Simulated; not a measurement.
# Na2Eu2As2S8, PBE: a self-consistent calculation at fixed positions

Program: an electronic-structure code (development build), plane waves with its own PAW datasets. The cell is a slab in vacuum. It was generated, and needn't be a real material.

## Input

Lengths are in Å, energies in eV and positions fractional. Keys for the starting density, mixing and convergence are left out.

```yaml
crystal:
  lattice:
    - [6.272074, 0.0, 0.0]
    - [0.663575, 10.091332, 0.0]
    - [0.0, 0.0, 13.526738]
  atoms:
    - { symbol: Na, position: [0.321957, 0.740494, 0.11468] }
    - { symbol: Na, position: [0.44438, 0.236643, 0.382868] }
    - { symbol: Eu, position: [0.866847, 0.489491, 0.214422] }
    - { symbol: Eu, position: [0.878547, 0.993377, 0.206186] }
    - { symbol: As, position: [0.23471, 0.262634, 0.099677] }
    - { symbol: As, position: [0.492521, 0.742429, 0.353146] }
    - { symbol: S, position: [0.150604, 0.428316, 0.035684] }
    - { symbol: S, position: [0.370852, 0.568101, 0.26879] }
    - { symbol: S, position: [0.128905, 0.074822, 0.037721] }
    - { symbol: S, position: [0.384991, 0.917934, 0.273956] }
    - { symbol: S, position: [0.608756, 0.239991, 0.141708] }
    - { symbol: S, position: [0.786408, 0.735801, 0.084018] }
    - { symbol: S, position: [0.84328, 0.731232, 0.326079] }
    - { symbol: S, position: [0.100867, 0.248786, 0.2661] }
kpoints:
  mp_grid: { grid: [3, 2, 1], shift: [0.5, 0.5, 0.0] }
magnetization:
  spin_polarized: false
scf:
  occupations: { method: fermi_dirac }
  lower_state_search: "off"
hamiltonian:
  pseudopotentials: { kind: paw }
  xc: pbe
basis:
  ecutwfc: 420
```

## Result

- Free energy: -37430.5267 eV per cell, -2673.6091 eV per atom (its zero depends on the PAW datasets)
- Energy extrapolated to zero smearing: -37429.6246 eV per cell
- Valence electrons: 130
- k-points at the start of the run: 3
- Spin: not polarised

Electrons near each atom are the smooth valence density's integral over a sphere (radii in Å: Na 1.40, Eu 1.40, As 1.40, S 1.32). The spheres may overlap, only waves up to 11 Å⁻¹ are summed, and the values aren't ionic charges.

| Atom | Electrons |
|---|---|
| Na 1 | 8.21 |
| Na 2 | 8.13 |
| Eu 3 | 14.59 |
| Eu 4 | 14.56 |
| As 5 | 14.57 |
| As 6 | 14.30 |
| S 7 | 5.59 |
| S 8 | 5.28 |
| S 9 | 5.26 |
| S 10 | 5.37 |
| S 11 | 5.18 |
| S 12 | 5.08 |
| S 13 | 5.31 |
| S 14 | 5.30 |

Long-wave Fourier components of the smooth valence density, as its integral over the cell times exp(-iG·r), in electrons:

| h k l | d, Å | Re | Im |
|---|---|---|---|
| 0 0 1 | 13.527 | 26.6 | -95.9 |
| 0 1 0 | 10.091 | -2.63 | 0.11 |
| 0 1 1 | 8.088 | 3.69 | -11.6 |
| 0 1 -1 | 8.088 | -4.92 | -15.5 |
| 0 0 2 | 6.763 | -30.8 | -19.9 |
| 1 0 0 | 6.259 | 0.02 | -8.71 |
| 1 0 1 | 5.680 | 22.0 | -10.1 |
| 1 0 -1 | 5.680 | 18.7 | -10.1 |
| 0 1 2 | 5.618 | -14.9 | -9.39 |
| 0 1 -2 | 5.618 | 16.4 | -9.37 |
| 1 1 0 | 5.482 | -15.8 | -12.2 |
| 1 -1 0 | 5.169 | 16.4 | 13.1 |
| 1 1 1 | 5.081 | -15.6 | 8.46 |
| 1 1 -1 | 5.081 | 4.67 | -6.51 |

This state isn't known to be the ground state.
